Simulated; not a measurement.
# C3OPH7, r2SCAN: a self-consistent calculation at fixed positions

Program: an electronic-structure code (development build), plane waves with its own PAW datasets. The system is an isolated atom, molecule or cluster in a periodic box.

## Input

Lengths are in Å, energies in eV and positions fractional. Keys for the starting density, mixing and convergence are left out.

```yaml
crystal:
  lattice:
    - [12.7134, 0.0, 0.0]
    - [0.0, 14.990483, 0.0]
    - [0.0, 0.0, 15.70014]
  atoms:
    - { symbol: C, position: [0.546083957, 0.4844145, 0.538683545] }
    - { symbol: O, position: [0.571688773, 0.472201507, 0.453168357] }
    - { symbol: C, position: [0.482259344, 0.438786231, 0.408407435] }
    - { symbol: C, position: [0.555867375, 0.420049458, 0.593427372] }
    - { symbol: P, position: [0.499144862, 0.595422114, 0.574639304] }
    - { symbol: H, position: [0.463133578, 0.377161066, 0.436431547] }
    - { symbol: H, position: [0.498415768, 0.429174297, 0.339542986] }
    - { symbol: H, position: [0.419311318, 0.485830356, 0.415657608] }
    - { symbol: H, position: [0.580688682, 0.355617122, 0.572380496] }
    - { symbol: H, position: [0.529941293, 0.429013514, 0.660457014] }
    - { symbol: H, position: [0.536257927, 0.644382878, 0.508724336] }
    - { symbol: H, position: [0.575905121, 0.609612091, 0.631101499] }
kpoints:
  mp_grid: { grid: [1, 1, 1], shift: [0.0, 0.0, 0.0] }
magnetization:
  spin_polarized: false
scf:
  occupations: { method: fixed }
  lower_state_search: "off"
hamiltonian:
  pseudopotentials: { kind: paw }
  xc: r2scan
basis:
  ecutwfc: 500
```

## Result

- Free energy: -2192.4442 eV per cell, -182.7037 eV per atom (its zero depends on the PAW datasets)
- Valence electrons: 30
- k-points at the start of the run: 1
- Spin: not polarised

Electrons near each atom are the smooth valence density's integral over a sphere (radii in Å: C 1.06, O 0.95, P 1.39, H 0.66). The spheres may overlap, only waves up to 11 Å⁻¹ are summed, and the values aren't ionic charges.

| Atom | Electrons |
|---|---|
| C 1 | 4.79 |
| O 2 | 6.00 |
| C 3 | 4.79 |
| C 4 | 4.69 |
| P 5 | 5.27 |
| H 6 | 0.94 |
| H 7 | 0.86 |
| H 8 | 0.91 |
| H 9 | 0.89 |
| H 10 | 0.84 |
| H 11 | 0.80 |
| H 12 | 0.81 |

Long-wave Fourier components of the smooth valence density, as its integral over the cell times exp(-iG·r), in electrons:

| h k l | d, Å | Re | Im |
|---|---|---|---|
| 0 0 1 | 15.700 | -25.7 | 1.79 |
| 0 1 0 | 14.991 | -26.2 | -3.00 |
| 1 0 0 | 12.713 | -27.5 | 5.20 |
| 0 1 1 | 10.842 | 20.9 | 1.38 |
| 0 1 -1 | 10.842 | 24.1 | 3.38 |
| 1 0 1 | 9.880 | 22.2 | -6.23 |
| 1 0 -1 | 9.880 | 25.0 | -3.06 |
| 1 1 0 | 9.696 | 24.9 | -1.92 |
| 1 -1 0 | 9.696 | 23.2 | -7.38 |
| 1 1 1 | 8.250 | -18.8 | 3.40 |
| 1 1 -1 | 8.250 | -24.0 | 0.72 |
| 1 -1 1 | 8.250 | -20.3 | 6.76 |
| 1 -1 -1 | 8.250 | -19.4 | 5.88 |
| 0 0 2 | 7.850 | 15.3 | -2.38 |

This state isn't known to be the ground state.
